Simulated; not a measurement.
# TiFeSr2O6, a composed functional: a self-consistent calculation at fixed positions

Program: an electronic-structure code (development build), plane waves with its own PAW datasets. The cell is a known structure type with other elements put in, at an estimated volume. It was generated, and needn't be a real material.

## Input

Lengths are in Å, energies in eV and positions fractional. Keys for the starting density, mixing and convergence are left out.

```yaml
crystal:
  lattice:
    - [0.0, 3.93404659, 3.93404659]
    - [3.93404659, 0.0, 3.93404659]
    - [3.93404659, 3.93404659, 0.0]
  atoms:
    - { symbol: Ti, position: [0.0, 0.0, 0.0] }
    - { symbol: Fe, position: [0.5, 0.5, 0.5] }
    - { symbol: Sr, position: [0.25, 0.25, 0.25] }
    - { symbol: Sr, position: [0.75, 0.75, 0.75] }
    - { symbol: O, position: [0.75, 0.25, 0.25] }
    - { symbol: O, position: [0.25, 0.75, 0.25] }
    - { symbol: O, position: [0.25, 0.75, 0.75] }
    - { symbol: O, position: [0.75, 0.25, 0.75] }
    - { symbol: O, position: [0.25, 0.25, 0.75] }
    - { symbol: O, position: [0.75, 0.75, 0.25] }
kpoints:
  mp_grid: { grid: [4, 4, 4], shift: [0.0, 0.0, 0.0] }
magnetization:
  spin_polarized: false
scf:
  occupations: { method: fermi_dirac }
  lower_state_search: "off"
hamiltonian:
  pseudopotentials: { kind: paw }
  xc:
    exchange: { pbe: { weight: 1.0, kappa: 0.866, mu: 0.1214 } }
    correlation: pbe
basis:
  ecutwfc: 420
```

## Result

- Free energy: -17248.1482 eV per cell, -1724.8148 eV per atom (its zero depends on the PAW datasets)
- Energy extrapolated to zero smearing: -17248.0253 eV per cell
- Valence electrons: 84
- k-points at the start of the run: 8
- Spin: not polarised

Electrons near each atom are the smooth valence density's integral over a sphere (radii in Å: Ti 1.40, Fe 1.40, Sr 1.40, O 0.95). The spheres may overlap, only waves up to 11 Å⁻¹ are summed, and the values aren't ionic charges.

| Atom | Electrons |
|---|---|
| Ti 1 | 11.94 |
| Fe 2 | 16.40 |
| Sr 3 | 8.03 |
| Sr 4 | 8.03 |
| O 5 | 5.63 |
| O 6 | 5.63 |
| O 7 | 5.63 |
| O 8 | 5.63 |
| O 9 | 5.63 |
| O 10 | 5.63 |

Long-wave Fourier components of the smooth valence density, as its integral over the cell times exp(-iG·r), in electrons:

| h k l | d, Å | Re | Im |
|---|---|---|---|
| 0 0 1 | 4.543 | -4.18 | 0.00 |
| 0 1 0 | 4.543 | -4.18 | 0.00 |
| 1 0 0 | 4.543 | -4.18 | 0.00 |
| 1 1 1 | 4.543 | -4.18 | 0.00 |
| 0 1 1 | 3.934 | 19.4 | 0.00 |
| 1 0 1 | 3.934 | 19.4 | 0.00 |
| 1 1 0 | 3.934 | 19.4 | 0.00 |
| 0 1 -1 | 2.782 | 17.4 | 0.00 |
| 1 0 -1 | 2.782 | 17.4 | 0.00 |
| 1 1 2 | 2.782 | 17.4 | 0.00 |
| 1 2 1 | 2.782 | 17.4 | 0.00 |
| 1 -1 0 | 2.782 | 17.4 | 0.00 |
| 2 1 1 | 2.782 | 17.4 | 0.00 |
| 0 1 2 | 2.372 | -3.86 | 0.00 |

This state isn't known to be the ground state.
